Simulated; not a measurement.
# Ge2Zn2Na4, r2SCAN: a self-consistent calculation at fixed positions

Program: an electronic-structure code (development build), plane waves with its own PAW datasets. The cell is strained, with displaced atoms. It was generated, and needn't be a real material.

## Input

Lengths are in Å, energies in eV and positions fractional. Keys for the starting density, mixing and convergence are left out.

```yaml
crystal:
  lattice:
    - [4.677247, 3.991927, 0.049522]
    - [4.458164, -3.720511, 0.010703]
    - [-0.036036, -0.028776, -5.40593]
  atoms:
    - { symbol: Ge, position: [0.790603, 0.225717, 0.767775] }
    - { symbol: Ge, position: [0.22688, 0.73638, 0.277] }
    - { symbol: Zn, position: [0.529996, 0.467222, 0.021275] }
    - { symbol: Zn, position: [0.498834, 0.488704, 0.493024] }
    - { symbol: Na, position: [0.271063, 0.070968, 0.758483] }
    - { symbol: Na, position: [0.671111, 0.959737, 0.241413] }
    - { symbol: Na, position: [0.007876, 0.287113, 0.241578] }
    - { symbol: Na, position: [0.981918, 0.680844, 0.734315] }
kpoints:
  mp_grid: { grid: [3, 3, 4], shift: [0.5, 0.5, 0.0] }
magnetization:
  spin_polarized: false
scf:
  occupations: { method: fermi_dirac }
  lower_state_search: "off"
hamiltonian:
  pseudopotentials: { kind: paw }
  xc: r2scan
basis:
  ecutwfc: 500
```

## Result

- Free energy: -21212.7500 eV per cell, -2651.5937 eV per atom (its zero depends on the PAW datasets)
- Energy extrapolated to zero smearing: -21212.7334 eV per cell
- Valence electrons: 88
- k-points at the start of the run: 19
- Spin: not polarised

Electrons near each atom are the smooth valence density's integral over a sphere (radii in Å: Ge 1.40, Zn 1.40, Na 1.40). The spheres may overlap, only waves up to 11 Å⁻¹ are summed, and the values aren't ionic charges.

| Atom | Electrons |
|---|---|
| Ge 1 | 12.94 |
| Ge 2 | 12.92 |
| Zn 3 | 11.24 |
| Zn 4 | 11.29 |
| Na 5 | 8.22 |
| Na 6 | 8.23 |
| Na 7 | 8.30 |
| Na 8 | 8.26 |

Long-wave Fourier components of the smooth valence density, as its integral over the cell times exp(-iG·r), in electrons:

| h k l | d, Å | Re | Im |
|---|---|---|---|
| 1 0 0 | 6.061 | -5.19 | 1.29 |
| 0 1 0 | 5.724 | -10.6 | -4.82 |
| 0 0 1 | 5.405 | -0.30 | -1.77 |
| 1 1 0 | 4.562 | 27.9 | 0.84 |
| 1 0 -1 | 4.067 | 8.91 | -0.54 |
| 1 0 1 | 4.002 | -9.33 | 10.2 |
| 0 1 -1 | 3.932 | -11.3 | -7.94 |
| 0 1 1 | 3.929 | 14.5 | -3.02 |
| 1 -1 0 | 3.851 | -6.30 | -0.09 |
| 1 1 -1 | 3.508 | -2.61 | 0.00 |
| 1 1 1 | 3.464 | 0.98 | -4.10 |
| 1 -1 -1 | 3.151 | -21.0 | -3.32 |
| 1 -1 1 | 3.122 | 21.1 | 0.82 |
| 2 0 0 | 3.031 | 1.63 | -4.03 |

This state isn't known to be the ground state.
